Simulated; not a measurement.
# B8Mo2Th2, a composed functional: a self-consistent calculation at fixed positions

Program: an electronic-structure code (development build), plane waves with its own PAW datasets. The cell is strained, with displaced atoms. It was generated, and needn't be a real material.

## Input

Lengths are in Å, energies in eV and positions fractional. Keys for the starting density, mixing and convergence are left out.

```yaml
crystal:
  lattice:
    - [3.746738, 4.8221, -0.019712]
    - [3.731356, -4.810185, 0.030959]
    - [-0.005669, 0.019785, -3.851121]
  atoms:
    - { symbol: B, position: [0.387585, 0.354456, 0.502498] }
    - { symbol: B, position: [0.620451, 0.611081, 0.523648] }
    - { symbol: Mo, position: [0.178491, 0.155903, 0.003207] }
    - { symbol: Mo, position: [0.831867, 0.860604, 0.977153] }
    - { symbol: B, position: [0.101021, 0.908693, 0.527686] }
    - { symbol: B, position: [0.936388, 0.075997, 0.537258] }
    - { symbol: B, position: [0.388218, 0.068559, 0.467321] }
    - { symbol: B, position: [0.617296, 0.918561, 0.489516] }
    - { symbol: B, position: [0.081137, 0.392049, 0.499941] }
    - { symbol: B, position: [0.906288, 0.601473, 0.519307] }
    - { symbol: Th, position: [0.288238, 0.677067, 0.995453] }
    - { symbol: Th, position: [0.702737, 0.28734, 0.976847] }
kpoints:
  mp_grid: { grid: [3, 3, 5], shift: [0.0, 0.0, 0.0] }
magnetization:
  spin_polarized: false
scf:
  occupations: { method: tetrahedron }
  lower_state_search: "off"
hamiltonian:
  pseudopotentials: { kind: paw }
  xc: { exchange: b88, correlation: none }
basis:
  ecutwfc: 420
```

## Result

- Free energy: -37301.2653 eV per cell, -3108.4388 eV per atom (its zero depends on the PAW datasets)
- Valence electrons: 76
- k-points at the start of the run: 23
- Spin: not polarised

Electrons near each atom are the smooth valence density's integral over a sphere (radii in Å: B 1.15, Mo 1.40, Th 1.40). The spheres may overlap, only waves up to 11 Å⁻¹ are summed, and the values aren't ionic charges.

| Atom | Electrons |
|---|---|
| B 1 | 3.17 |
| B 2 | 3.13 |
| Mo 3 | 13.10 |
| Mo 4 | 13.10 |
| B 5 | 3.43 |
| B 6 | 3.48 |
| B 7 | 3.24 |
| B 8 | 3.06 |
| B 9 | 3.05 |
| B 10 | 3.08 |
| Th 11 | 8.71 |
| Th 12 | 8.75 |

Long-wave Fourier components of the smooth valence density, as its integral over the cell times exp(-iG·r), in electrons:

| h k l | d, Å | Re | Im |
|---|---|---|---|
| 1 0 0 | 5.916 | 7.42 | -0.67 |
| 0 1 0 | 5.898 | 9.65 | -1.49 |
| 1 -1 0 | 4.816 | 12.7 | 0.55 |
| 0 0 1 | 3.851 | 15.6 | 3.07 |
| 1 1 0 | 3.739 | -0.44 | 1.72 |
| 0 1 -1 | 3.237 | 7.06 | -1.15 |
| 1 0 1 | 3.233 | 2.59 | 0.89 |
| 1 0 -1 | 3.221 | 6.77 | -1.50 |
| 0 1 1 | 3.212 | 5.31 | -0.55 |
| 1 -1 1 | 3.023 | 6.77 | 2.49 |
| 1 -1 -1 | 2.993 | 6.86 | 0.40 |
| 2 0 0 | 2.958 | -11.6 | -0.09 |
| 2 -1 0 | 2.954 | 7.85 | 0.10 |
| 0 2 0 | 2.949 | -5.96 | -0.53 |

This state isn't known to be the ground state.
